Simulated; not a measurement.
# I4, a composed functional: a self-consistent calculation at fixed positions

Program: an electronic-structure code (development build), plane waves with its own PAW datasets. The cell is a known structure type with other elements put in, at an estimated volume. It was generated, and needn't be a real material.

## Input

Lengths are in Å, energies in eV and positions fractional. Keys for the starting density, mixing and convergence are left out.

```yaml
crystal:
  lattice:
    - [4.15148, 0.0, 0.0]
    - [-2.07574, 3.595287, 0.0]
    - [0.0, 0.0, 13.379286]
  atoms:
    - { symbol: I, position: [0.0, 0.0, 0.0] }
    - { symbol: I, position: [0.0, 0.0, 0.5] }
    - { symbol: I, position: [0.3333, 0.6667, 0.25] }
    - { symbol: I, position: [0.6666, 0.3333, 0.75] }
kpoints:
  mp_grid: { grid: [5, 5, 2], shift: [0.0, 0.0, 0.5] }
magnetization:
  spin_polarized: false
scf:
  occupations: { method: fermi_dirac }
  lower_state_search: "off"
hamiltonian:
  pseudopotentials: { kind: paw }
  xc: { exchange: r2scan, correlation: pbesol }
basis:
  ecutwfc: 500
```

## Result

- Free energy: -30147.9008 eV per cell, -7536.9752 eV per atom (its zero depends on the PAW datasets)
- Energy extrapolated to zero smearing: -30147.7126 eV per cell
- Valence electrons: 68
- k-points at the start of the run: 9
- Spin: not polarised

Electrons near each atom are the smooth valence density's integral over a sphere (radii in Å: I 1.40). The spheres may overlap, only waves up to 11 Å⁻¹ are summed, and the values aren't ionic charges.

| Atom | Electrons |
|---|---|
| I 1 | 14.84 |
| I 2 | 14.84 |
| I 3 | 14.84 |
| I 4 | 14.84 |

Long-wave Fourier components of the smooth valence density, as its integral over the cell times exp(-iG·r), in electrons:

| h k l | d, Å | Re | Im |
|---|---|---|---|
| 1 0 0 | 3.595 | 11.5 | 0.00 |
| 1 -1 0 | 3.595 | 11.5 | 0.00 |
| 0 1 0 | 3.595 | 11.5 | 0.00 |
| 1 0 1 | 3.472 | -19.5 | -0.01 |
| 1 0 -1 | 3.472 | 19.5 | 0.01 |
| 1 -1 1 | 3.472 | 19.5 | 0.01 |
| 1 -1 -1 | 3.472 | -19.5 | -0.01 |
| 0 1 1 | 3.472 | 19.5 | 0.00 |
| 0 1 -1 | 3.472 | -19.5 | 0.00 |
| 0 0 4 | 3.345 | 43.8 | 0.00 |
| 1 0 2 | 3.167 | 31.5 | 0.00 |
| 1 0 -2 | 3.167 | 31.5 | 0.00 |
| 1 -1 2 | 3.167 | 31.5 | 0.00 |
| 1 -1 -2 | 3.167 | 31.5 | 0.00 |

This state isn't known to be the ground state.
